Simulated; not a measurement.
# Ce3In3Au3, a composed functional: a self-consistent calculation at fixed positions

Program: an electronic-structure code (development build), plane waves with its own PAW datasets. The cell is a known structure type with other elements put in, at an estimated volume. It was generated, and needn't be a real material.

## Input

Lengths are in Å, energies in eV and positions fractional. Keys for the starting density, mixing and convergence are left out.

```yaml
crystal:
  lattice:
    - [3.889007, 6.735956, 0.0]
    - [-3.889007, 6.735956, 0.0]
    - [0.0, 0.0, 3.948713]
  atoms:
    - { symbol: Ce, position: [0.585, 0.415, 0.5] }
    - { symbol: Ce, position: [0.415, 0.0, 0.5] }
    - { symbol: Ce, position: [0.0, 0.585, 0.5] }
    - { symbol: In, position: [0.245, 0.755, 0.0] }
    - { symbol: In, position: [0.755, 0.0, 0.0] }
    - { symbol: In, position: [0.0, 0.245, 0.0] }
    - { symbol: Au, position: [0.0, 0.0, 0.5] }
    - { symbol: Au, position: [0.3333, 0.3334, 0.0] }
    - { symbol: Au, position: [0.6667, 0.6666, 0.0] }
kpoints:
  mp_grid: { grid: [3, 3, 5], shift: [0.0, 0.0, 0.0] }
magnetization:
  spin_polarized: false
scf:
  occupations: { method: gaussian, width: 0.0405 }
  lower_state_search: "off"
hamiltonian:
  pseudopotentials: { kind: paw }
  xc: { exchange: { b88: 0.68, pbe: 0.32 }, correlation: lyp }
basis:
  ecutwfc: 420
```

## Result

- Free energy: -76075.8069 eV per cell, -8452.8674 eV per atom (its zero depends on the PAW datasets)
- Energy extrapolated to zero smearing: -76075.7977 eV per cell
- Valence electrons: 132
- k-points at the start of the run: 12
- Spin: not polarised

Electrons near each atom are the smooth valence density's integral over a sphere (radii in Å: Ce 1.40, In 1.40, Au 1.40). The spheres may overlap, only waves up to 11 Å⁻¹ are summed, and the values aren't ionic charges.

| Atom | Electrons |
|---|---|
| Ce 1 | 9.38 |
| Ce 2 | 9.38 |
| Ce 3 | 9.38 |
| In 4 | 11.66 |
| In 5 | 11.66 |
| In 6 | 11.66 |
| Au 7 | 18.10 |
| Au 8 | 18.01 |
| Au 9 | 18.01 |

Long-wave Fourier components of the smooth valence density, as its integral over the cell times exp(-iG·r), in electrons:

| h k l | d, Å | Re | Im |
|---|---|---|---|
| 0 1 0 | 6.736 | 5.18 | 0.00 |
| 1 0 0 | 6.736 | 5.20 | 0.00 |
| 1 1 0 | 6.736 | 5.20 | 0.00 |
| 0 0 1 | 3.949 | 22.1 | 0.00 |
| 1 -1 0 | 3.889 | 25.7 | 5.43 |
| 1 2 0 | 3.889 | 25.7 | 5.43 |
| 2 1 0 | 3.889 | 25.7 | -5.43 |
| 0 1 1 | 3.406 | -13.1 | 0.00 |
| 0 1 -1 | 3.406 | -13.1 | 0.00 |
| 1 0 1 | 3.406 | -13.0 | 0.00 |
| 1 0 -1 | 3.406 | -13.0 | 0.00 |
| 1 1 1 | 3.406 | -13.0 | 0.00 |
| 1 1 -1 | 3.406 | -13.0 | 0.00 |
| 0 2 0 | 3.368 | 2.36 | 0.00 |

This state isn't known to be the ground state.
